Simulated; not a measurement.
# O4Be2Bi5, PBE: a self-consistent calculation at fixed positions

Program: an electronic-structure code (development build), plane waves with its own PAW datasets. The cell is a known structure type with other elements put in, then strained and with its atoms displaced. It was generated, and needn't be a real material.

## Input

Lengths are in Å, energies in eV and positions fractional. Keys for the starting density, mixing and convergence are left out.

```yaml
crystal:
  lattice:
    - [5.664444, -0.185206, -0.072369]
    - [-0.706353, 6.120694, 0.089793]
    - [-1.540733, 2.708733, 7.673528]
  atoms:
    - { symbol: O, position: [0.126378, 0.461772, 0.522409] }
    - { symbol: Be, position: [0.344333, 0.537497, 0.44161] }
    - { symbol: Bi, position: [0.577484, 0.72137, 0.588207] }
    - { symbol: Bi, position: [0.945065, 0.032727, 0.274935] }
    - { symbol: Bi, position: [0.153974, 0.888503, 0.804319] }
    - { symbol: O, position: [0.510969, 0.286949, 0.453853] }
    - { symbol: Bi, position: [0.772235, 0.660634, 0.064485] }
    - { symbol: O, position: [0.830528, 0.207745, 0.842546] }
    - { symbol: O, position: [0.300313, 0.728853, 0.214705] }
    - { symbol: Be, position: [0.005743, 0.978193, 0.005852] }
    - { symbol: Bi, position: [0.333272, 0.238878, 0.011572] }
kpoints:
  mp_grid: { grid: [3, 3, 3], shift: [0.0, 0.0, 0.0] }
magnetization:
  spin_polarized: false
scf:
  occupations: { method: fermi_dirac }
  lower_state_search: "off"
hamiltonian:
  pseudopotentials: { kind: paw }
  xc: pbe
basis:
  ecutwfc: 420
```

## Result

- Free energy: -64424.7198 eV per cell, -5856.7927 eV per atom (its zero depends on the PAW datasets)
- Energy extrapolated to zero smearing: -64424.5983 eV per cell
- Valence electrons: 103
- k-points at the start of the run: 14
- Spin: not polarised

Electrons near each atom are the smooth valence density's integral over a sphere (radii in Å: O 0.95, Be 1.31, Bi 1.40). The spheres may overlap, only waves up to 11 Å⁻¹ are summed, and the values aren't ionic charges.

| Atom | Electrons |
|---|---|
| O 1 | 5.51 |
| Be 2 | 3.91 |
| Bi 3 | 12.68 |
| Bi 4 | 12.67 |
| Bi 5 | 12.74 |
| O 6 | 5.31 |
| Bi 7 | 12.77 |
| O 8 | 5.37 |
| O 9 | 5.42 |
| Be 10 | 2.90 |
| Bi 11 | 12.70 |

Long-wave Fourier components of the smooth valence density, as its integral over the cell times exp(-iG·r), in electrons:

| h k l | d, Å | Re | Im |
|---|---|---|---|
| 0 0 1 | 7.617 | 9.69 | -2.09 |
| 0 1 0 | 5.731 | 7.34 | 9.15 |
| 0 1 1 | 5.582 | 3.97 | -4.45 |
| 1 0 0 | 5.526 | 3.21 | -3.85 |
| 1 0 -1 | 4.881 | 4.51 | 1.88 |
| 1 -1 -1 | 4.392 | 3.26 | -12.2 |
| 1 0 1 | 4.153 | 12.2 | -4.58 |
| 1 -1 0 | 4.146 | 21.5 | -3.19 |
| 0 1 -1 | 3.976 | 9.68 | -3.93 |
| 1 1 0 | 3.830 | 7.24 | -4.06 |
| 0 1 2 | 3.829 | -5.30 | 4.15 |
| 0 0 2 | 3.809 | 8.03 | -3.73 |
| 1 1 1 | 3.584 | 3.01 | -1.62 |
| 1 -1 -2 | 3.537 | 5.95 | 3.08 |

This state isn't known to be the ground state.
